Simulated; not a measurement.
# FGe3, a composed functional: a self-consistent calculation at fixed positions

Program: an electronic-structure code (development build), plane waves with its own PAW datasets. The cell is a known structure type with other elements put in, at an estimated volume. It was generated, and needn't be a real material.

## Input

Lengths are in Å, energies in eV and positions fractional. Keys for the starting density, mixing and convergence are left out.

```yaml
crystal:
  lattice:
    - [3.995989, 0.0, 0.0]
    - [0.0, 3.995989, 0.0]
    - [0.0, 0.0, 3.995989]
  atoms:
    - { symbol: F, position: [0.0, 0.0, 0.0] }
    - { symbol: Ge, position: [0.0, 0.5, 0.5] }
    - { symbol: Ge, position: [0.5, 0.0, 0.5] }
    - { symbol: Ge, position: [0.5, 0.5, 0.0] }
kpoints:
  mp_grid: { grid: [5, 5, 5], shift: [0.5, 0.5, 0.5] }
magnetization:
  spin_polarized: false
scf:
  occupations: { method: fermi_dirac }
  lower_state_search: "off"
hamiltonian:
  pseudopotentials: { kind: paw }
  xc: { exchange: { slater: 0.77, rpw86: 0.23 }, correlation: pbe }
basis:
  ecutwfc: 420
```

## Result

- Free energy: -13431.0002 eV per cell, -3357.7501 eV per atom (its zero depends on the PAW datasets)
- Energy extrapolated to zero smearing: -13430.9798 eV per cell
- Valence electrons: 49
- k-points at the start of the run: 10
- Spin: not polarised

Electrons near each atom are the smooth valence density's integral over a sphere (radii in Å: F 0.96, Ge 1.40). The spheres may overlap, only waves up to 11 Å⁻¹ are summed, and the values aren't ionic charges.

| Atom | Electrons |
|---|---|
| F 1 | 6.61 |
| Ge 2 | 12.61 |
| Ge 3 | 12.61 |
| Ge 4 | 12.61 |

Long-wave Fourier components of the smooth valence density, as its integral over the cell times exp(-iG·r), in electrons:

| h k l | d, Å | Re | Im |
|---|---|---|---|
| 0 0 1 | 3.996 | -4.90 | 0.00 |
| 0 1 0 | 3.996 | -4.90 | 0.00 |
| 1 0 0 | 3.996 | -4.90 | 0.00 |
| 0 1 1 | 2.826 | -3.91 | 0.00 |
| 0 1 -1 | 2.826 | -3.91 | 0.00 |
| 1 0 1 | 2.826 | -3.91 | 0.00 |
| 1 0 -1 | 2.826 | -3.91 | 0.00 |
| 1 1 0 | 2.826 | -3.91 | 0.00 |
| 1 -1 0 | 2.826 | -3.91 | 0.00 |
| 1 1 1 | 2.307 | 28.9 | 0.00 |
| 1 1 -1 | 2.307 | 28.9 | 0.00 |
| 1 -1 1 | 2.307 | 28.9 | 0.00 |
| 1 -1 -1 | 2.307 | 28.9 | 0.00 |
| 0 0 2 | 1.998 | 25.7 | 0.00 |

This state isn't known to be the ground state.
